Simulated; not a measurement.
# CCl3, a composed functional: a self-consistent calculation at fixed positions

Program: an electronic-structure code (development build), plane waves with its own PAW datasets. The system is an isolated atom, molecule or cluster in a periodic box.

## Input

Lengths are in Å, energies in eV and positions fractional. Keys for the starting density, mixing and convergence are left out.

```yaml
crystal:
  lattice:
    - [12.435986, 0.0, 0.0]
    - [0.0, 12.432915, 0.0]
    - [0.0, 0.0, 11.557558]
  atoms:
    - { symbol: C, position: [0.516339844, 0.486111254, 0.476787457], spin: 1.0 }
    - { symbol: Cl, position: [0.476149643, 0.601263323, 0.565452955] }
    - { symbol: Cl, position: [0.601747233, 0.398736677, 0.564274011] }
    - { symbol: Cl, position: [0.398252767, 0.407048047, 0.434547045] }
kpoints:
  mp_grid: { grid: [1, 1, 1], shift: [0.0, 0.0, 0.0] }
magnetization:
  spin_polarized: true
scf:
  occupations: { method: gaussian, width: 0.1245 }
hamiltonian:
  pseudopotentials: { kind: paw }
  xc: { exchange: { pbe: 0.74, rpbe: 0.26 }, correlation: lda }
basis:
  ecutwfc: 420
```

## Result

- Free energy: -3551.4031 eV per cell, -887.8508 eV per atom (its zero depends on the PAW datasets)
- Energy extrapolated to zero smearing: -3551.4031 eV per cell
- Valence electrons: 25
- k-points at the start of the run: 1
- Spin: collinear
- Total spin moment of the cell: about 1.0 μB

Electrons near each atom are the smooth valence density's integral over a sphere (radii in Å: C 1.06, Cl 1.28). The spheres may overlap, only waves up to 11 Å⁻¹ are summed, and the values aren't ionic charges. The spin moments are the program's own, from other spheres that don't overlap.

| Atom | Electrons | Spin moment, μB |
|---|---|---|
| C 1 | 3.69 | 0.38 |
| Cl 2 | 6.23 | 0.07 |
| Cl 3 | 6.24 | 0.07 |
| Cl 4 | 6.23 | 0.07 |

Long-wave Fourier components of the smooth valence density, as its integral over the cell times exp(-iG·r), in electrons:

| h k l | d, Å | Re | Im |
|---|---|---|---|
| 1 0 0 | 12.436 | -21.2 | -0.60 |
| 0 1 0 | 12.433 | -20.2 | -4.02 |
| 0 0 1 | 11.558 | -22.1 | 2.05 |
| 1 1 0 | 8.793 | 18.0 | 2.98 |
| 1 -1 0 | 8.793 | 16.4 | -1.96 |
| 1 0 1 | 8.466 | 16.2 | -1.46 |
| 1 0 -1 | 8.466 | 21.4 | 2.42 |
| 0 1 1 | 8.465 | 16.4 | 2.12 |
| 0 1 -1 | 8.465 | 19.4 | 4.96 |
| 1 1 1 | 6.998 | -12.5 | 0.59 |
| 1 1 -1 | 6.998 | -19.4 | -5.77 |
| 1 -1 1 | 6.998 | -14.0 | 1.30 |
| 1 -1 -1 | 6.998 | -15.2 | 2.23 |
| 2 0 0 | 6.218 | 12.4 | 1.05 |

This state isn't known to be the ground state.
